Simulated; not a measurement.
# OsO6Ba2Ca, a composed functional: a self-consistent calculation at fixed positions

Program: an electronic-structure code (development build), plane waves with its own PAW datasets. The cell is a known structure type with other elements put in, then strained and with its atoms displaced. It was generated, and needn't be a real material.

## Input

Lengths are in Å, energies in eV and positions fractional. Keys for the starting density, mixing and convergence are left out.

```yaml
crystal:
  lattice:
    - [-0.000572, 4.092558, 4.096728]
    - [4.085549, 0.002472, 4.093684]
    - [4.091029, 4.094994, -0.003009]
  atoms:
    - { symbol: Os, position: [0.489063, 0.489656, 0.516325] }
    - { symbol: O, position: [0.717338, 0.267859, 0.275413] }
    - { symbol: O, position: [0.281066, 0.738605, 0.262985] }
    - { symbol: O, position: [0.264345, 0.747075, 0.748968] }
    - { symbol: O, position: [0.730417, 0.256927, 0.748036] }
    - { symbol: O, position: [0.291224, 0.272269, 0.713468] }
    - { symbol: O, position: [0.722132, 0.744698, 0.271999] }
    - { symbol: Ba, position: [0.226392, 0.231102, 0.275353] }
    - { symbol: Ba, position: [0.773029, 0.73322, 0.747532] }
    - { symbol: Ca, position: [0.02906, 0.98825, 0.971719] }
kpoints:
  mp_grid: { grid: [4, 4, 4], shift: [0.5, 0.5, 0.5] }
magnetization:
  spin_polarized: false
scf:
  occupations: { method: gaussian, width: 0.0102 }
  lower_state_search: "off"
hamiltonian:
  pseudopotentials: { kind: paw }
  xc: { exchange: { slater: 0.16, rpbe: 0.84 }, correlation: lyp }
basis:
  ecutwfc: 420
```

## Result

- Free energy: -28371.4456 eV per cell, -2837.1446 eV per atom (its zero depends on the PAW datasets)
- Energy extrapolated to zero smearing: -28371.4454 eV per cell
- Valence electrons: 82
- k-points at the start of the run: 32
- Spin: not polarised

Electrons near each atom are the smooth valence density's integral over a sphere (radii in Å: Os 1.40, O 0.95, Ba 1.40, Ca 1.40). The spheres may overlap, only waves up to 11 Å⁻¹ are summed, and the values aren't ionic charges.

| Atom | Electrons |
|---|---|
| Os 1 | 16.25 |
| O 2 | 5.73 |
| O 3 | 5.76 |
| O 4 | 5.78 |
| O 5 | 5.74 |
| O 6 | 5.92 |
| O 7 | 5.70 |
| Ba 8 | 7.41 |
| Ba 9 | 7.40 |
| Ca 10 | 9.28 |

Long-wave Fourier components of the smooth valence density, as its integral over the cell times exp(-iG·r), in electrons:

| h k l | d, Å | Re | Im |
|---|---|---|---|
| 0 0 1 | 4.730 | -9.05 | 2.56 |
| 1 0 0 | 4.726 | -8.47 | -2.03 |
| 1 1 1 | 4.725 | -8.23 | 0.41 |
| 0 1 0 | 4.721 | -6.69 | -0.03 |
| 1 1 0 | 4.097 | 18.7 | 0.34 |
| 1 0 1 | 4.093 | 18.3 | 0.91 |
| 0 1 1 | 4.089 | 17.9 | 1.87 |
| 1 0 -1 | 2.896 | 11.9 | -0.50 |
| 2 1 1 | 2.895 | 12.3 | 1.96 |
| 0 1 -1 | 2.895 | 11.8 | 2.69 |
| 1 1 2 | 2.894 | 11.7 | 2.57 |
| 1 2 1 | 2.892 | 11.7 | 4.10 |
| 1 -1 0 | 2.891 | 11.6 | -2.44 |
| 1 1 -1 | 2.471 | 1.47 | -3.50 |

This state isn't known to be the ground state.
